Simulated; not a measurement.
# Pd4Si4Th2, PBE: a self-consistent calculation at fixed positions

Program: an electronic-structure code (development build), plane waves with its own PAW datasets. The cell is strained, with displaced atoms. It was generated, and needn't be a real material.

## Input

Lengths are in Å, energies in eV and positions fractional. Keys for the starting density, mixing and convergence are left out.

```yaml
crystal:
  lattice:
    - [-2.230431, 6.33891, 4.925068]
    - [4.185375, -0.037384, -0.06894]
    - [2.155664, 2.148428, -5.001523]
  atoms:
    - { symbol: Pd, position: [0.36663, 0.248881, 0.880317] }
    - { symbol: Pd, position: [0.871128, 0.231348, 0.370527] }
    - { symbol: Pd, position: [0.124765, 0.753418, 0.630852] }
    - { symbol: Pd, position: [0.628231, 0.736535, 0.136046] }
    - { symbol: Si, position: [0.184593, 0.377102, 0.439754] }
    - { symbol: Si, position: [0.679751, 0.367824, 0.937839] }
    - { symbol: Si, position: [0.313573, 0.632175, 0.055027] }
    - { symbol: Si, position: [0.808176, 0.62431, 0.567003] }
    - { symbol: Th, position: [0.000709, 0.979811, 0.007682] }
    - { symbol: Th, position: [0.4975, 0.009149, 0.494586] }
kpoints:
  mp_grid: { grid: [3, 5, 4], shift: [0.5, 0.0, 0.5] }
magnetization:
  spin_polarized: false
scf:
  occupations: { method: fermi_dirac }
  lower_state_search: "off"
hamiltonian:
  pseudopotentials: { kind: paw }
  xc: pbe
basis:
  ecutwfc: 420
```

## Result

- Free energy: -56910.9423 eV per cell, -5691.0942 eV per atom (its zero depends on the PAW datasets)
- Energy extrapolated to zero smearing: -56910.8561 eV per cell
- Valence electrons: 112
- k-points at the start of the run: 30
- Spin: not polarised

Electrons near each atom are the smooth valence density's integral over a sphere (radii in Å: Pd 1.40, Si 1.40, Th 1.40). The spheres may overlap, only waves up to 11 Å⁻¹ are summed, and the values aren't ionic charges.

| Atom | Electrons |
|---|---|
| Pd 1 | 17.68 |
| Pd 2 | 17.63 |
| Pd 3 | 17.64 |
| Pd 4 | 17.65 |
| Si 5 | 3.70 |
| Si 6 | 3.71 |
| Si 7 | 3.79 |
| Si 8 | 3.73 |
| Th 9 | 8.51 |
| Th 10 | 8.51 |

Long-wave Fourier components of the smooth valence density, as its integral over the cell times exp(-iG·r), in electrons:

| h k l | d, Å | Re | Im |
|---|---|---|---|
| 1 0 0 | 7.746 | 0.41 | -0.27 |
| 0 0 1 | 5.254 | 0.35 | -1.46 |
| 1 0 -1 | 4.945 | -45.5 | -2.38 |
| 1 0 1 | 3.926 | 9.06 | -0.19 |
| 1 -1 -1 | 3.900 | 5.39 | -0.29 |
| 2 0 0 | 3.873 | 3.76 | -0.19 |
| 0 1 0 | 3.808 | 7.02 | 0.45 |
| 1 -1 0 | 3.697 | 2.40 | -1.10 |
| 0 1 1 | 3.686 | -2.15 | -0.51 |
| 2 0 -1 | 3.560 | -1.16 | 1.28 |
| 2 -1 -1 | 3.310 | -3.00 | -1.83 |
| 1 1 0 | 3.192 | 1.44 | 0.78 |
| 2 -1 0 | 3.006 | -34.8 | 0.88 |
| 1 1 1 | 2.952 | -34.6 | -1.22 |

This state isn't known to be the ground state.
